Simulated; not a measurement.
# GeCu2Se4Pb, PBE with spin-orbit coupling: a self-consistent calculation at fixed positions

Program: an electronic-structure code (development build), plane waves with its own PAW datasets. The cell is a known structure type with other elements put in, then strained and with its atoms displaced. It was generated, and needn't be a real material.

## Input

Lengths are in Å, energies in eV and positions fractional. Keys for the starting density, mixing and convergence are left out.

```yaml
crystal:
  lattice:
    - [0.043353, 5.894223, 0.218336]
    - [5.903925, 0.043353, -0.170886]
    - [3.137938, 2.758868, -5.579933]
  atoms:
    - { symbol: Ge, position: [0.535181, 0.495817, 0.006328] }
    - { symbol: Cu, position: [0.20099, 0.730522, 0.519896], spin: 1, spin_axis: [0.45015, 0.39577, -0.80046] }
    - { symbol: Cu, position: [0.690639, 0.249466, 0.549593], spin: 1, spin_axis: [0.45015, 0.39577, -0.80046] }
    - { symbol: Se, position: [0.402582, 0.407087, 0.752119] }
    - { symbol: Se, position: [0.585275, 0.147374, 0.280166] }
    - { symbol: Se, position: [0.893487, 0.919599, 0.688988] }
    - { symbol: Se, position: [0.151712, 0.619782, 0.227585] }
    - { symbol: Pb, position: [0.980307, 0.007931, 0.024324] }
kpoints:
  mp_grid: { grid: [4, 4, 3], shift: [0.5, 0.0, 0.0] }
magnetization:
  noncollinear: true
  spin_orbit: true
scf:
  occupations: { method: fermi_dirac }
hamiltonian:
  pseudopotentials: { kind: paw_fr }
  xc: pbe
basis:
  ecutwfc: 420
```

## Result

- Free energy: -51368.4136 eV per cell, -6421.0517 eV per atom (its zero depends on the PAW datasets)
- Energy extrapolated to zero smearing: -51368.3793 eV per cell
- Valence electrons: 130
- k-points at the start of the run: 48
- Spin: spinor wavefunctions, with every site's spin moment under 0.01 μB

Electrons near each atom are the smooth valence density's integral over a sphere (radii in Å: Ge 1.40, Cu 1.40, Se 1.40, Pb 1.40). The spheres may overlap, only waves up to 11 Å⁻¹ are summed, and the values aren't ionic charges.

| Atom | Electrons |
|---|---|
| Ge 1 | 13.12 |
| Cu 2 | 18.46 |
| Cu 3 | 18.64 |
| Se 4 | 15.15 |
| Se 5 | 15.28 |
| Se 6 | 15.11 |
| Se 7 | 15.13 |
| Pb 8 | 12.14 |

Long-wave Fourier components of the smooth valence density, as its integral over the cell times exp(-iG·r), in electrons:

| h k l | d, Å | Re | Im |
|---|---|---|---|
| 0 0 1 | 5.585 | -16.2 | 4.67 |
| 1 0 0 | 5.373 | -6.20 | -0.01 |
| 0 1 1 | 5.346 | -3.81 | -0.51 |
| 0 1 0 | 5.091 | -4.30 | -3.50 |
| 1 0 1 | 5.050 | -7.81 | -1.22 |
| 1 1 1 | 4.202 | -10.4 | -5.28 |
| 1 -1 0 | 4.127 | -9.96 | -9.82 |
| 1 -1 -1 | 3.479 | 45.4 | -29.5 |
| 1 1 0 | 3.376 | 55.6 | 55.5 |
| 1 1 2 | 3.339 | 45.8 | -49.8 |
| 1 0 -1 | 3.258 | 4.01 | -1.20 |
| 0 1 2 | 3.236 | 4.23 | 1.40 |
| 1 -1 1 | 3.179 | 39.5 | 42.5 |
| 0 1 -1 | 3.067 | -8.92 | -0.73 |

This state isn't known to be the ground state.
